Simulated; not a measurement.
# P2Rb2Mn2, a composed functional: a self-consistent calculation at fixed positions

Program: an electronic-structure code (development build), plane waves with its own PAW datasets. The cell is a known structure type with other elements put in, at an estimated volume. It was generated, and needn't be a real material.

## Input

Lengths are in Å, energies in eV and positions fractional. Keys for the starting density, mixing and convergence are left out.

```yaml
crystal:
  lattice:
    - [4.171491, 0.0, 0.0]
    - [0.0, 4.171491, 0.0]
    - [0.0, 0.0, 8.515494]
  atoms:
    - { symbol: P, position: [0.0, 0.5, 0.15] }
    - { symbol: P, position: [0.5, 0.0, 0.85] }
    - { symbol: Rb, position: [0.0, 0.5, 0.655] }
    - { symbol: Rb, position: [0.5, 0.0, 0.345] }
    - { symbol: Mn, position: [0.0, 0.0, 0.0] }
    - { symbol: Mn, position: [0.5, 0.5, 0.0] }
kpoints:
  mp_grid: { grid: [4, 4, 2], shift: [0.0, 0.0, 0.0] }
magnetization:
  spin_polarized: false
scf:
  occupations: { method: fermi_dirac }
  lower_state_search: "off"
hamiltonian:
  pseudopotentials: { kind: paw }
  xc: { exchange: pbe, correlation: lyp }
basis:
  ecutwfc: 420
```

## Result

- Free energy: -15846.8250 eV per cell, -2641.1375 eV per atom (its zero depends on the PAW datasets)
- Energy extrapolated to zero smearing: -15846.6648 eV per cell
- Valence electrons: 58
- k-points at the start of the run: 12
- Spin: not polarised

Electrons near each atom are the smooth valence density's integral over a sphere (radii in Å: P 1.39, Rb 1.40, Mn 1.40). The spheres may overlap, only waves up to 11 Å⁻¹ are summed, and the values aren't ionic charges.

| Atom | Electrons |
|---|---|
| P 1 | 4.61 |
| P 2 | 4.61 |
| Rb 3 | 7.49 |
| Rb 4 | 7.49 |
| Mn 5 | 14.48 |
| Mn 6 | 14.48 |

Long-wave Fourier components of the smooth valence density, as its integral over the cell times exp(-iG·r), in electrons:

| h k l | d, Å | Re | Im |
|---|---|---|---|
| 0 0 1 | 8.515 | 25.0 | 0.00 |
| 0 0 2 | 4.258 | 18.1 | 0.00 |
| 0 1 1 | 3.746 | 0.00 | -4.31 |
| 0 1 -1 | 3.746 | 0.00 | 4.31 |
| 1 0 1 | 3.746 | 0.00 | 4.31 |
| 1 0 -1 | 3.746 | 0.00 | -4.31 |
| 0 1 2 | 2.980 | 0.00 | 11.0 |
| 0 1 -2 | 2.980 | 0.00 | -11.0 |
| 1 0 2 | 2.980 | 0.00 | -11.0 |
| 1 0 -2 | 2.980 | 0.00 | 11.0 |
| 1 1 0 | 2.950 | 8.89 | 0.00 |
| 1 -1 0 | 2.950 | 8.89 | 0.00 |
| 0 0 3 | 2.838 | 24.7 | 0.00 |
| 1 1 1 | 2.787 | 22.5 | 0.00 |

This state isn't known to be the ground state.
